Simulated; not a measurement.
# PSc, r2SCAN: a self-consistent calculation at fixed positions

Program: an electronic-structure code (development build), plane waves with its own PAW datasets. The cell is strained, with displaced atoms. It was generated, and needn't be a real material.

## Input

Lengths are in Å, energies in eV and positions fractional. Keys for the starting density, mixing and convergence are left out.

```yaml
crystal:
  lattice:
    - [0.003889, 2.650623, 2.653675]
    - [2.638482, 0.009375, 2.648189]
    - [2.64017, 2.646825, 0.007687]
  atoms:
    - { symbol: P, position: [0.513678, 0.515298, 0.501488] }
    - { symbol: Sc, position: [0.013452, 0.965117, 0.00758] }
kpoints:
  mp_grid: { grid: [6, 6, 6], shift: [0.0, 0.0, 0.5] }
magnetization:
  spin_polarized: false
scf:
  occupations: { method: fermi_dirac }
  lower_state_search: "off"
hamiltonian:
  pseudopotentials: { kind: paw }
  xc: r2scan
basis:
  ecutwfc: 500
```

## Result

- Free energy: -2903.0534 eV per cell, -1451.5267 eV per atom (its zero depends on the PAW datasets)
- Energy extrapolated to zero smearing: -2903.0497 eV per cell
- Valence electrons: 16
- k-points at the start of the run: 108
- Spin: not polarised

Electrons near each atom are the smooth valence density's integral over a sphere (radii in Å: P 1.39, Sc 1.40). The spheres may overlap, only waves up to 11 Å⁻¹ are summed, and the values aren't ionic charges.

| Atom | Electrons |
|---|---|
| P 1 | 4.77 |
| Sc 2 | 9.61 |

Long-wave Fourier components of the smooth valence density, as the integral over the cell of the density times exp(-iG·r), in electrons:

| h k l | d, Å | Re | Im |
|---|---|---|---|
| 1 1 1 | 3.060 | 4.46 | 0.95 |
| 1 0 0 | 3.054 | 4.43 | -0.37 |
| 0 0 1 | 3.048 | 4.43 | -0.29 |
| 0 1 0 | 3.045 | 4.29 | 1.60 |
| 1 1 0 | 2.647 | 6.86 | 0.49 |
| 1 0 1 | 2.644 | 6.88 | -0.86 |
| 0 1 1 | 2.637 | 6.81 | 0.80 |
| 2 1 1 | 1.875 | 3.80 | -0.03 |
| 1 1 2 | 1.869 | 3.78 | 0.12 |
| 1 2 1 | 1.869 | 3.61 | 1.06 |
| 1 0 -1 | 1.868 | 3.76 | -0.14 |
| 0 1 -1 | 1.866 | 3.65 | 0.95 |
| 1 -1 0 | 1.865 | 3.60 | -1.09 |
| 2 2 1 | 1.598 | 2.89 | 0.56 |

This state isn't known to be the ground state.
